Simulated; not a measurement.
# CsIO3, PBE: a self-consistent calculation at fixed positions

Program: an electronic-structure code (development build), plane waves with its own PAW datasets. The cell matches entry 1010900 of the Crystallography Open Database, at 1.016 times its volume per atom.

## Input

Lengths are in Å, energies in eV and positions fractional. Keys for the starting density, mixing and convergence are left out.

```yaml
crystal:
  lattice:
    - [4.686349, 0.0, 0.0]
    - [0.0, 4.686349, 0.0]
    - [0.0, 0.0, 4.686349]
  atoms:
    - { symbol: Cs, position: [0.0, 0.0, 0.0] }
    - { symbol: I, position: [0.5, 0.5, 0.5] }
    - { symbol: O, position: [0.0, 0.0, 0.5] }
    - { symbol: O, position: [0.5, 0.0, 0.0] }
    - { symbol: O, position: [0.0, 0.5, 0.0] }
kpoints:
  mp_grid: { grid: [4, 4, 4], shift: [0.5, 0.5, 0.5] }
magnetization:
  spin_polarized: false
scf:
  occupations: { method: fermi_dirac }
  lower_state_search: "off"
hamiltonian:
  pseudopotentials: { kind: paw }
  xc: pbe
basis:
  ecutwfc: 420
```

## Result

- Free energy: -14873.7934 eV per cell, -2974.7587 eV per atom (its zero depends on the PAW datasets)
- Energy extrapolated to zero smearing: -14873.6820 eV per cell
- Valence electrons: 44
- k-points at the start of the run: 4
- Spin: not polarised

Electrons near each atom are the smooth valence density's integral over a sphere (radii in Å: Cs 1.40, I 1.40, O 0.95). The spheres may overlap, only waves up to 11 Å⁻¹ are summed, and the values aren't ionic charges.

| Atom | Electrons |
|---|---|
| Cs 1 | 6.72 |
| I 2 | 14.71 |
| O 3 | 5.35 |
| O 4 | 5.35 |
| O 5 | 5.35 |

Long-wave Fourier components of the smooth valence density, as its integral over the cell times exp(-iG·r), in electrons:

| h k l | d, Å | Re | Im |
|---|---|---|---|
| 0 0 1 | 4.686 | -2.51 | 0.00 |
| 0 1 0 | 4.686 | -2.51 | 0.00 |
| 1 0 0 | 4.686 | -2.51 | 0.00 |
| 0 1 1 | 3.314 | 9.55 | 0.00 |
| 0 1 -1 | 3.314 | 9.55 | 0.00 |
| 1 0 1 | 3.314 | 9.55 | 0.00 |
| 1 0 -1 | 3.314 | 9.55 | 0.00 |
| 1 1 0 | 3.314 | 9.55 | 0.00 |
| 1 -1 0 | 3.314 | 9.55 | 0.00 |
| 1 1 1 | 2.706 | -19.0 | 0.00 |
| 1 1 -1 | 2.706 | -19.0 | 0.00 |
| 1 -1 1 | 2.706 | -19.0 | 0.00 |
| 1 -1 -1 | 2.706 | -19.0 | 0.00 |
| 0 0 2 | 2.343 | 19.9 | 0.00 |

This state isn't known to be the ground state.
